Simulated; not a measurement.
# Nd4Ni2O8, a composed functional: a self-consistent calculation at fixed positions

Program: an electronic-structure code (development build), plane waves with its own PAW datasets. The cell is strained, with displaced atoms. It was generated, and needn't be a real material.

## Input

Lengths are in Å, energies in eV and positions fractional. Keys for the starting density, mixing and convergence are left out.

```yaml
crystal:
  lattice:
    - [-5.34286, 0.011701, -0.015349]
    - [0.011714, -5.404931, -0.012776]
    - [0.011291, 2.716724, 5.997623]
  atoms:
    - { symbol: Nd, position: [0.002877, 0.367232, 0.719453] }
    - { symbol: Nd, position: [0.505426, 0.857985, 0.696611] }
    - { symbol: Nd, position: [0.49265, 0.153364, 0.299564] }
    - { symbol: Nd, position: [0.003921, 0.659031, 0.279932] }
    - { symbol: Ni, position: [0.98524, 0.002813, 0.001226] }
    - { symbol: Ni, position: [0.511662, 0.499458, 0.998827] }
    - { symbol: O, position: [0.737481, 0.736122, 0.980667] }
    - { symbol: O, position: [0.237651, 0.782803, 0.038087] }
    - { symbol: O, position: [0.268362, 0.270871, 0.020219] }
    - { symbol: O, position: [0.764691, 0.244811, 0.983498] }
    - { symbol: O, position: [0.939312, 0.182924, 0.330336] }
    - { symbol: O, position: [0.549607, 0.654495, 0.343155] }
    - { symbol: O, position: [0.441373, 0.324112, 0.66104] }
    - { symbol: O, position: [0.049041, 0.808227, 0.634362] }
kpoints:
  mp_grid: { grid: [4, 4, 3], shift: [0.0, 0.0, 0.0] }
magnetization:
  spin_polarized: false
scf:
  occupations: { method: fermi_dirac, width: 0.0344 }
  lower_state_search: "off"
hamiltonian:
  pseudopotentials: { kind: paw }
  xc: { exchange: { rpw86: 0.8, slater: 0.2 }, correlation: pbe }
basis:
  ecutwfc: 420
```

## Result

- Free energy: -45546.3540 eV per cell, -3253.3110 eV per atom (its zero depends on the PAW datasets)
- Energy extrapolated to zero smearing: -45546.2156 eV per cell
- Valence electrons: 140
- k-points at the start of the run: 26
- Spin: not polarised

Electrons near each atom are the smooth valence density's integral over a sphere (radii in Å: Nd 1.40, Ni 1.38, O 0.95). The spheres may overlap, only waves up to 11 Å⁻¹ are summed, and the values aren't ionic charges.

| Atom | Electrons |
|---|---|
| Nd 1 | 11.58 |
| Nd 2 | 11.62 |
| Nd 3 | 11.63 |
| Nd 4 | 11.68 |
| Ni 5 | 18.66 |
| Ni 6 | 18.79 |
| O 7 | 5.76 |
| O 8 | 5.72 |
| O 9 | 5.71 |
| O 10 | 5.76 |
| O 11 | 5.64 |
| O 12 | 5.67 |
| O 13 | 5.67 |
| O 14 | 5.65 |

Long-wave Fourier components of the smooth valence density, as its integral over the cell times exp(-iG·r), in electrons:

| h k l | d, Å | Re | Im |
|---|---|---|---|
| 0 0 1 | 5.991 | 31.5 | -1.55 |
| 1 0 0 | 5.343 | -0.13 | 2.19 |
| 0 1 -1 | 4.936 | -1.42 | -0.39 |
| 0 1 0 | 4.918 | -1.38 | -0.10 |
| 1 0 -1 | 3.999 | -0.20 | 3.63 |
| 1 0 1 | 3.976 | 3.79 | 2.22 |
| 1 -1 0 | 3.630 | 18.4 | -1.54 |
| 1 -1 1 | 3.628 | 17.7 | 0.07 |
| 1 1 -1 | 3.623 | 19.0 | 2.38 |
| 1 1 0 | 3.607 | 18.0 | 1.45 |
| 0 1 -2 | 3.220 | -2.19 | 2.44 |
| 0 1 1 | 3.205 | -0.04 | -2.32 |
| 0 0 2 | 2.996 | 15.0 | -2.02 |
| 1 1 -2 | 2.760 | 30.8 | -0.78 |

This state isn't known to be the ground state.
